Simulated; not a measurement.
# Zn3NbS4, B3LYP: a self-consistent calculation at fixed positions

Program: an electronic-structure code (development build), plane waves with its own PAW datasets. The cell is a known structure type with other elements put in, then strained and with its atoms displaced. It was generated, and needn't be a real material.

## Input

Lengths are in Å, energies in eV and positions fractional. Keys for the starting density, mixing and convergence are left out.

```yaml
crystal:
  lattice:
    - [5.548492, -0.005886, 0.005489]
    - [-0.005886, 5.571356, -0.007469]
    - [0.005489, -0.007469, 5.567938]
  atoms:
    - { symbol: Zn, position: [0.510415, 0.010044, 0.004083] }
    - { symbol: Zn, position: [0.004099, 0.485966, 0.989787] }
    - { symbol: Zn, position: [0.96733, 0.006172, 0.500793] }
    - { symbol: Nb, position: [0.967776, 0.981614, 0.977332] }
    - { symbol: S, position: [0.256074, 0.211765, 0.224317] }
    - { symbol: S, position: [0.236489, 0.758234, 0.76586] }
    - { symbol: S, position: [0.760449, 0.736727, 0.249777] }
    - { symbol: S, position: [0.743201, 0.247078, 0.746823] }
kpoints:
  mp_grid: { grid: [2, 2, 2], shift: [0, 0, 0] }
magnetization:
  spin_polarized: false
scf:
  occupations: { method: fermi_dirac, width: 0.0133 }
hamiltonian:
  pseudopotentials: { kind: paw }
  xc: b3lyp
basis:
  ecutwfc: 420
```

## Result

The hybrid ran on the mesh above. Its free energy and density were then corrected to a 3×3×3 mesh, by adding the change that a BLYP run showed between the two meshes.

- Free energy: -18174.2639 eV per cell, -2271.7830 eV per atom (its zero depends on the PAW datasets)
- Valence electrons: 73
- k-points at the start of the run: 8
- Spin: not polarised

Electrons near each atom are the smooth valence density's integral over a sphere (radii in Å: Zn 1.40, Nb 1.40, S 1.32). The spheres may overlap, only waves up to 11 Å⁻¹ are summed, and the values aren't ionic charges.

| Atom | Electrons |
|---|---|
| Zn 1 | 11.66 |
| Zn 2 | 11.42 |
| Zn 3 | 11.45 |
| Nb 4 | 11.91 |
| S 5 | 5.49 |
| S 6 | 5.53 |
| S 7 | 5.49 |
| S 8 | 5.55 |

Long-wave Fourier components of the smooth valence density, as its integral over the cell times exp(-iG·r), in electrons:

| h k l | d, Å | Re | Im |
|---|---|---|---|
| 0 1 0 | 5.571 | 22.0 | -0.64 |
| 0 0 1 | 5.568 | 22.0 | 1.95 |
| 1 0 0 | 5.548 | 20.8 | 4.76 |
| 0 1 -1 | 3.944 | -0.57 | -0.34 |
| 1 -1 0 | 3.936 | -1.21 | 2.01 |
| 1 0 1 | 3.934 | -1.08 | 1.33 |
| 0 1 1 | 3.933 | -0.61 | -0.09 |
| 1 1 0 | 3.927 | -1.19 | 4.50 |
| 1 0 -1 | 3.926 | -0.63 | -3.01 |
| 1 -1 1 | 3.219 | -19.3 | -11.5 |
| 1 1 -1 | 3.210 | -18.0 | -11.2 |
| 1 -1 -1 | 3.209 | -17.4 | 10.3 |
| 1 1 1 | 3.208 | -20.4 | 13.7 |
| 0 2 0 | 2.786 | 21.4 | -0.07 |

This state isn't known to be the ground state.
